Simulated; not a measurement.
# GeNaI3, PBE: a self-consistent calculation at fixed positions

Program: an electronic-structure code (development build), plane waves with its own PAW datasets. The cell is a crystal's, with a point defect. It was generated, and needn't be a real material.

## Input

Lengths are in Å, energies in eV and positions fractional. Keys for the starting density, mixing and convergence are left out.

```yaml
crystal:
  lattice:
    - [5.845964, 0.099254, -0.09179]
    - [0.099254, 5.84129, -0.061115]
    - [-0.09179, -0.061115, 5.800939]
  atoms:
    - { symbol: Ge, position: [0.006748, 0.981758, 0.012128] }
    - { symbol: Na, position: [0.532138, 0.477395, 0.482932] }
    - { symbol: I, position: [0.502326, 0.978624, 0.01922] }
    - { symbol: I, position: [0.025401, 0.519854, 0.99544] }
    - { symbol: I, position: [0.019921, 0.975135, 0.523107] }
kpoints:
  mp_grid: { grid: [3, 3, 3], shift: [0.5, 0.0, 0.5] }
magnetization:
  spin_polarized: false
scf:
  occupations: { method: fermi_dirac }
  lower_state_search: "off"
hamiltonian:
  pseudopotentials: { kind: paw }
  xc: pbe
basis:
  ecutwfc: 420
```

## Result

- Free energy: -28322.6457 eV per cell, -5664.5291 eV per atom (its zero depends on the PAW datasets)
- Energy extrapolated to zero smearing: -28322.6447 eV per cell
- Valence electrons: 74
- k-points at the start of the run: 14
- Spin: not polarised

Electrons near each atom are the smooth valence density's integral over a sphere (radii in Å: Ge 1.40, Na 1.40, I 1.40). The spheres may overlap, only waves up to 11 Å⁻¹ are summed, and the values aren't ionic charges.

| Atom | Electrons |
|---|---|
| Ge 1 | 12.58 |
| Na 2 | 8.02 |
| I 3 | 15.10 |
| I 4 | 15.11 |
| I 5 | 15.11 |

Long-wave Fourier components of the smooth valence density, as its integral over the cell times exp(-iG·r), in electrons:

| h k l | d, Å | Re | Im |
|---|---|---|---|
| 1 0 0 | 5.841 | 18.9 | -2.87 |
| 0 1 0 | 5.838 | 18.9 | 6.33 |
| 0 0 1 | 5.798 | 19.0 | -1.02 |
| 1 1 0 | 4.200 | 6.14 | 2.81 |
| 1 0 -1 | 4.180 | 5.05 | -5.84 |
| 0 1 -1 | 4.156 | 5.71 | 3.70 |
| 0 1 1 | 4.073 | 5.44 | 3.44 |
| 1 -1 0 | 4.062 | 4.71 | -5.32 |
| 1 0 1 | 4.053 | 5.95 | 1.45 |
| 1 1 -1 | 3.462 | -29.6 | 1.47 |
| 1 1 1 | 3.343 | -29.4 | 3.69 |
| 1 -1 -1 | 3.338 | -29.0 | 4.67 |
| 1 -1 1 | 3.315 | -28.3 | 6.80 |
| 2 0 0 | 2.921 | 44.2 | -9.18 |

This state isn't known to be the ground state.
